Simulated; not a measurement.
# Se8V4Cu3, r2SCAN: a self-consistent calculation at fixed positions

Program: an electronic-structure code (development build), plane waves with its own PAW datasets. The cell is a known structure type with other elements put in, at an estimated volume. It was generated, and needn't be a real material.

## Input

Lengths are in Å, energies in eV and positions fractional. Keys for the starting density, mixing and convergence are left out.

```yaml
crystal:
  lattice:
    - [0.0, 0.0, 6.991311]
    - [-2.035105, -6.535978, -3.495656]
    - [6.092323, 0.0, 3.495656]
  atoms:
    - { symbol: Se, position: [0.7534, 0.7667, 0.2599] }
    - { symbol: Se, position: [0.755, 0.766, 0.7608] }
    - { symbol: Se, position: [0.2502, 0.766, 0.7608] }
    - { symbol: Se, position: [0.7532, 0.2649, 0.7585] }
    - { symbol: Se, position: [0.2697, 0.8134, 0.274] }
    - { symbol: V, position: [0.5242, 0.0099, 0.9615] }
    - { symbol: Cu, position: [0.3412, 0.5688, 0.8864] }
    - { symbol: Se, position: [0.7325, 0.2178, 0.2434] }
    - { symbol: Se, position: [0.2419, 0.2178, 0.2434] }
    - { symbol: V, position: [0.5232, 0.01, 0.528] }
    - { symbol: V, position: [0.9588, 0.01, 0.528] }
    - { symbol: Se, position: [0.2379, 0.2186, 0.7428] }
    - { symbol: Cu, position: [0.8855, 0.5688, 0.342] }
    - { symbol: Cu, position: [0.3413, 0.5688, 0.342] }
    - { symbol: V, position: [0.0, 0.0, 0.0] }
kpoints:
  mp_grid: { grid: [3, 3, 3], shift: [0.0, 0.5, 0.5] }
magnetization:
  spin_polarized: false
scf:
  occupations: { method: fermi_dirac }
  lower_state_search: "off"
hamiltonian:
  pseudopotentials: { kind: paw }
  xc: r2scan
total_charge: -2
basis:
  ecutwfc: 500
```

## Result

- Free energy: -75372.4107 eV per cell, -5024.8274 eV per atom (its zero depends on the PAW datasets)
- Energy extrapolated to zero smearing: -75372.2592 eV per cell
- Valence electrons: 239
- k-points at the start of the run: 10
- Spin: not polarised

Electrons near each atom are the smooth valence density's integral over a sphere (radii in Å: Se 1.40, V 1.40, Cu 1.40). The spheres may overlap, only waves up to 11 Å⁻¹ are summed, and the values aren't ionic charges.

| Atom | Electrons |
|---|---|
| Se 1 | 15.40 |
| Se 2 | 15.39 |
| Se 3 | 15.39 |
| Se 4 | 15.28 |
| Se 5 | 15.43 |
| V 6 | 12.41 |
| Cu 7 | 18.72 |
| Se 8 | 15.34 |
| Se 9 | 15.34 |
| V 10 | 12.40 |
| V 11 | 12.40 |
| Se 12 | 15.35 |
| Cu 13 | 18.71 |
| Cu 14 | 18.71 |
| V 15 | 12.34 |

Long-wave Fourier components of the smooth valence density, as its integral over the cell times exp(-iG·r), in electrons:

| h k l | d, Å | Re | Im |
|---|---|---|---|
| 0 1 0 | 6.536 | 15.4 | 19.6 |
| 0 0 1 | 5.817 | -5.68 | -11.0 |
| 1 -1 1 | 5.794 | -6.45 | 11.5 |
| 1 0 0 | 5.794 | -6.45 | -11.5 |
| 0 1 -1 | 5.176 | -2.28 | -18.1 |
| 1 0 1 | 5.157 | -2.36 | -17.2 |
| 1 -1 0 | 5.157 | -2.36 | 17.2 |
| 0 1 1 | 3.818 | 10.6 | 9.63 |
| 1 1 0 | 3.813 | 10.5 | 10.2 |
| 1 -2 1 | 3.813 | 10.5 | -10.2 |
| 1 -1 2 | 3.512 | -12.6 | 1.36 |
| 1 0 -1 | 3.512 | -12.6 | -1.36 |
| 2 -1 1 | 3.496 | -12.7 | 0.00 |
| 0 2 -1 | 3.299 | 8.04 | 12.7 |

This state isn't known to be the ground state.
